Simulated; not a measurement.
# I2C2Ni6Au, PBE: a self-consistent calculation at fixed positions

Program: an electronic-structure code (development build), plane waves with its own PAW datasets. The cell is a crystal's, with a point defect. It was generated, and needn't be a real material.

## Input

Lengths are in Å, energies in eV and positions fractional. Keys for the starting density, mixing and convergence are left out.

```yaml
crystal:
  lattice:
    - [9.012069, 0.071662, -0.084687]
    - [0.035831, 4.600161, 0.057747]
    - [-0.042343, 0.057747, 4.71492]
  atoms:
    - { symbol: I, position: [0.994865, 0.998525, 0.980263] }
    - { symbol: I, position: [0.512325, 0.983583, 0.024377] }
    - { symbol: C, position: [0.243846, 0.544356, 0.5155] }
    - { symbol: C, position: [0.741967, 0.53286, 0.494361] }
    - { symbol: Ni, position: [0.999359, 0.511015, 0.51097] }
    - { symbol: Ni, position: [0.511632, 0.527323, 0.473313] }
    - { symbol: Ni, position: [0.235091, 0.9943, 0.477797] }
    - { symbol: Ni, position: [0.745419, 0.011035, 0.531675] }
    - { symbol: Ni, position: [0.245322, 0.463136, 0.017488] }
    - { symbol: Ni, position: [0.748168, 0.500317, 0.990387] }
    - { symbol: Au, position: [0.994194, 0.027075, 0.430727] }
kpoints:
  mp_grid: { grid: [2, 4, 4], shift: [0.5, 0.5, 0.0] }
magnetization:
  spin_polarized: false
scf:
  occupations: { method: fermi_dirac }
  lower_state_search: "off"
hamiltonian:
  pseudopotentials: { kind: paw }
  xc: pbe
basis:
  ecutwfc: 420
```

## Result

- Free energy: -63698.6286 eV per cell, -5790.7844 eV per atom (its zero depends on the PAW datasets)
- Energy extrapolated to zero smearing: -63698.3962 eV per cell
- Valence electrons: 169
- k-points at the start of the run: 16
- Spin: not polarised

Electrons near each atom are the smooth valence density's integral over a sphere (radii in Å: I 1.40, C 1.06, Ni 1.38, Au 1.40). The spheres may overlap, only waves up to 11 Å⁻¹ are summed, and the values aren't ionic charges.

| Atom | Electrons |
|---|---|
| I 1 | 15.61 |
| I 2 | 14.94 |
| C 3 | 3.33 |
| C 4 | 3.39 |
| Ni 5 | 17.74 |
| Ni 6 | 17.17 |
| Ni 7 | 17.63 |
| Ni 8 | 17.44 |
| Ni 9 | 17.01 |
| Ni 10 | 17.05 |
| Au 11 | 18.88 |

Long-wave Fourier components of the smooth valence density, as its integral over the cell times exp(-iG·r), in electrons:

| h k l | d, Å | Re | Im |
|---|---|---|---|
| 1 0 0 | 9.010 | 19.3 | 3.79 |
| 0 0 1 | 4.713 | -25.0 | -8.10 |
| 0 1 0 | 4.599 | 4.27 | 0.14 |
| 2 0 0 | 4.505 | 3.52 | -7.93 |
| 1 0 -1 | 4.209 | -7.30 | -0.74 |
| 1 0 1 | 4.145 | -20.9 | 0.46 |
| 1 1 0 | 4.123 | 12.9 | -4.90 |
| 1 -1 0 | 4.070 | 16.6 | 5.44 |
| 0 1 1 | 3.333 | -13.3 | -7.14 |
| 2 0 -1 | 3.288 | -12.9 | 10.2 |
| 0 1 -1 | 3.251 | -12.2 | -1.35 |
| 2 1 0 | 3.244 | 10.9 | 4.88 |
| 2 0 1 | 3.227 | -14.1 | -4.35 |
| 2 -1 0 | 3.193 | 9.40 | -4.89 |

This state isn't known to be the ground state.
